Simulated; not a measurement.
# Sn2Cd2S8Li4, r2SCAN: a self-consistent calculation at fixed positions

Program: an electronic-structure code (development build), plane waves with its own PAW datasets. The cell is strained, with displaced atoms. It was generated, and needn't be a real material.

## Input

Lengths are in Å, energies in eV and positions fractional. Keys for the starting density, mixing and convergence are left out.

```yaml
crystal:
  lattice:
    - [8.005827, 0.067226, 0.112861]
    - [0.058885, 7.09506, -0.131722]
    - [0.092051, -0.122653, 6.45505]
  atoms:
    - { symbol: Sn, position: [0.499106, 0.170604, 0.809447] }
    - { symbol: Sn, position: [0.002507, 0.826234, 0.305912] }
    - { symbol: Cd, position: [0.503132, 0.84508, 0.304023] }
    - { symbol: Cd, position: [0.006174, 0.161281, 0.79995] }
    - { symbol: S, position: [0.502383, 0.184077, 0.176768] }
    - { symbol: S, position: [0.000936, 0.814088, 0.67655] }
    - { symbol: S, position: [0.501602, 0.848762, 0.69867] }
    - { symbol: S, position: [0.00212, 0.155406, 0.197887] }
    - { symbol: S, position: [0.25921, 0.340989, 0.684127] }
    - { symbol: S, position: [0.247234, 0.661274, 0.178597] }
    - { symbol: S, position: [0.738588, 0.34061, 0.68188] }
    - { symbol: S, position: [0.7602, 0.662669, 0.18351] }
    - { symbol: Li, position: [0.24203, 0.324389, 0.295998] }
    - { symbol: Li, position: [0.253518, 0.667758, 0.798955] }
    - { symbol: Li, position: [0.750732, 0.331015, 0.299388] }
    - { symbol: Li, position: [0.747356, 0.667761, 0.800371] }
kpoints:
  mp_grid: { grid: [3, 3, 3], shift: [0.0, 0.0, 0.5] }
magnetization:
  spin_polarized: false
scf:
  occupations: { method: fermi_dirac }
  lower_state_search: "off"
hamiltonian:
  pseudopotentials: { kind: paw }
  xc: r2scan
basis:
  ecutwfc: 500
```

## Result

- Free energy: -36696.8092 eV per cell, -2293.5506 eV per atom (its zero depends on the PAW datasets)
- Energy extrapolated to zero smearing: -36696.8092 eV per cell
- Valence electrons: 128
- k-points at the start of the run: 14
- Spin: not polarised

Electrons near each atom are the smooth valence density's integral over a sphere (radii in Å: Sn 1.40, Cd 1.40, S 1.32, Li 1.40). The spheres may overlap, only waves up to 11 Å⁻¹ are summed, and the values aren't ionic charges.

| Atom | Electrons |
|---|---|
| Sn 1 | 12.36 |
| Sn 2 | 12.32 |
| Cd 3 | 18.71 |
| Cd 4 | 18.69 |
| S 5 | 5.42 |
| S 6 | 5.40 |
| S 7 | 5.41 |
| S 8 | 5.37 |
| S 9 | 5.38 |
| S 10 | 5.39 |
| S 11 | 5.36 |
| S 12 | 5.39 |
| Li 13 | 2.83 |
| Li 14 | 2.84 |
| Li 15 | 2.83 |
| Li 16 | 2.83 |

Long-wave Fourier components of the smooth valence density, as the integral over the cell of the density times exp(-iG·r), in electrons:

| h k l | d, Å | Re | Im |
|---|---|---|---|
| 1 0 0 | 8.002 | -0.22 | -0.60 |
| 0 1 0 | 7.090 | 25.5 | -0.33 |
| 0 0 1 | 6.450 | 0.00 | 0.10 |
| 1 1 0 | 5.354 | -1.60 | -7.75 |
| 1 -1 0 | 5.261 | -0.02 | 7.16 |
| 1 0 1 | 5.094 | 3.16 | 9.51 |
| 1 0 -1 | 4.952 | 1.41 | -10.5 |
| 0 1 -1 | 4.864 | -36.5 | -12.6 |
| 0 1 1 | 4.684 | 35.4 | -13.5 |
| 1 -1 1 | 4.174 | 2.16 | 6.72 |
| 1 1 -1 | 4.138 | 1.26 | -6.02 |
| 1 1 1 | 4.101 | 2.58 | 6.51 |
| 2 0 0 | 4.001 | 42.1 | -2.28 |
| 1 -1 -1 | 3.986 | 2.18 | -7.21 |

This state isn't known to be the ground state.
